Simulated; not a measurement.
# MnPtSb, a composed functional: a self-consistent calculation at fixed positions

Program: an electronic-structure code (development build), plane waves with its own PAW datasets. The cell is a known structure type with other elements put in, at an estimated volume. It was generated, and needn't be a real material.

## Input

Lengths are in Å, energies in eV and positions fractional. Keys for the starting density, mixing and convergence are left out.

```yaml
crystal:
  lattice:
    - [0.0, 3.089179, 3.089179]
    - [3.089179, 0.0, 3.089179]
    - [3.089179, 3.089179, 0.0]
  atoms:
    - { symbol: Mn, position: [0.5, 0.5, 0.5] }
    - { symbol: Pt, position: [0.25, 0.25, 0.25] }
    - { symbol: Sb, position: [0.0, 0.0, 0.0] }
kpoints:
  mp_grid: { grid: [3, 3, 3], shift: [0, 0, 0] }
magnetization:
  spin_polarized: false
scf:
  occupations: { method: fermi_dirac }
hamiltonian:
  pseudopotentials: { kind: paw }
  xc:
    exchange: pbe
    correlation: pbe
    exx: { coeff: 0.144, omega: 0.157 }
basis:
  ecutwfc: 420
```

## Result

The hybrid ran on the mesh above. Its free energy and density were then corrected to a 5×5×5 mesh, by adding the change that a PBE run showed between the two meshes.

- Free energy: -22907.5521 eV per cell, -7635.8507 eV per atom (its zero depends on the PAW datasets)
- Valence electrons: 48
- k-points at the start of the run: 4
- Spin: not polarised

Electrons near each atom are the smooth valence density's integral over a sphere (radii in Å: Mn 1.40, Pt 1.40, Sb 1.40). The spheres may overlap, only waves up to 11 Å⁻¹ are summed, and the values aren't ionic charges.

| Atom | Electrons |
|---|---|
| Mn 1 | 14.28 |
| Pt 2 | 17.20 |
| Sb 3 | 13.22 |

Long-wave Fourier components of the smooth valence density, as its integral over the cell times exp(-iG·r), in electrons:

| h k l | d, Å | Re | Im |
|---|---|---|---|
| 0 0 1 | 3.567 | -1.36 | -12.5 |
| 0 1 0 | 3.567 | -1.36 | -12.5 |
| 1 0 0 | 3.567 | -1.36 | -12.5 |
| 1 1 1 | 3.567 | -1.36 | 12.5 |
| 0 1 1 | 3.089 | 8.51 | 0.00 |
| 1 0 1 | 3.089 | 8.51 | 0.00 |
| 1 1 0 | 3.089 | 8.51 | 0.00 |
| 0 1 -1 | 2.184 | 21.9 | 0.00 |
| 1 0 -1 | 2.184 | 21.9 | 0.00 |
| 1 1 2 | 2.184 | 21.9 | 0.00 |
| 1 2 1 | 2.184 | 21.9 | 0.00 |
| 1 -1 0 | 2.184 | 21.9 | 0.00 |
| 2 1 1 | 2.184 | 21.9 | 0.00 |
| 0 1 2 | 1.863 | -1.65 | 5.41 |

This state isn't known to be the ground state.
